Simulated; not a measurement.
# H4S2, r2SCAN: a self-consistent calculation at fixed positions

Program: an electronic-structure code (development build), plane waves with its own PAW datasets. The cell is strained, with displaced atoms. It was generated, and needn't be a real material.

## Input

Lengths are in Å, energies in eV and positions fractional. Keys for the starting density, mixing and convergence are left out.

```yaml
crystal:
  lattice:
    - [-2.958844, 5.942957, 3.063167]
    - [2.913404, 0.024028, 2.969671]
    - [2.920134, 2.943474, 0.017299]
  atoms:
    - { symbol: H, position: [0.156795, 0.387985, 0.234532] }
    - { symbol: H, position: [0.668626, 0.895985, 0.218599] }
    - { symbol: H, position: [0.344655, 0.01931, 0.803076] }
    - { symbol: H, position: [0.861663, 0.561976, 0.797778] }
    - { symbol: S, position: [0.974224, 0.003581, 0.068668] }
    - { symbol: S, position: [0.496973, 0.544493, 0.986672] }
kpoints:
  mp_grid: { grid: [3, 5, 5], shift: [0.0, 0.0, 0.0] }
magnetization:
  spin_polarized: false
scf:
  occupations: { method: methfessel_paxton, width: 0.0133 }
  lower_state_search: "off"
hamiltonian:
  pseudopotentials: { kind: paw }
  xc: r2scan
basis:
  ecutwfc: 500
```

## Result

- Free energy: -1866.1974 eV per cell, -311.0329 eV per atom (its zero depends on the PAW datasets)
- Energy extrapolated to zero smearing: -1866.1974 eV per cell
- Valence electrons: 16
- k-points at the start of the run: 38
- Spin: not polarised

Electrons near each atom are the smooth valence density's integral over a sphere (radii in Å: H 0.66, S 1.32). The spheres may overlap, only waves up to 11 Å⁻¹ are summed, and the values aren't ionic charges.

| Atom | Electrons |
|---|---|
| H 1 | 0.37 |
| H 2 | 0.38 |
| H 3 | 0.38 |
| H 4 | 0.37 |
| S 5 | 4.82 |
| S 6 | 4.81 |

Long-wave Fourier components of the smooth valence density, as the integral over the cell of the density times exp(-iG·r), in electrons:

| h k l | d, Å | Re | Im |
|---|---|---|---|
| 1 0 0 | 6.907 | 0.04 | 0.70 |
| 0 1 0 | 3.560 | 0.17 | 0.99 |
| 1 0 1 | 3.538 | -0.05 | -1.16 |
| 0 1 1 | 3.532 | -0.36 | -0.68 |
| 2 0 0 | 3.453 | 5.24 | 1.29 |
| 1 1 1 | 3.418 | 6.46 | -1.33 |
| 0 0 1 | 3.392 | 6.20 | -1.04 |
| 1 -1 0 | 3.382 | 5.56 | 1.61 |
| 1 1 0 | 2.984 | 3.16 | -0.60 |
| 2 0 1 | 2.951 | 2.89 | 0.54 |
| 1 -1 -1 | 2.928 | 2.28 | 2.40 |
| 2 1 1 | 2.742 | -0.03 | -0.09 |
| 1 0 -1 | 2.713 | -0.39 | 1.25 |
| 2 -1 0 | 2.693 | -0.04 | 0.13 |

This state isn't known to be the ground state.
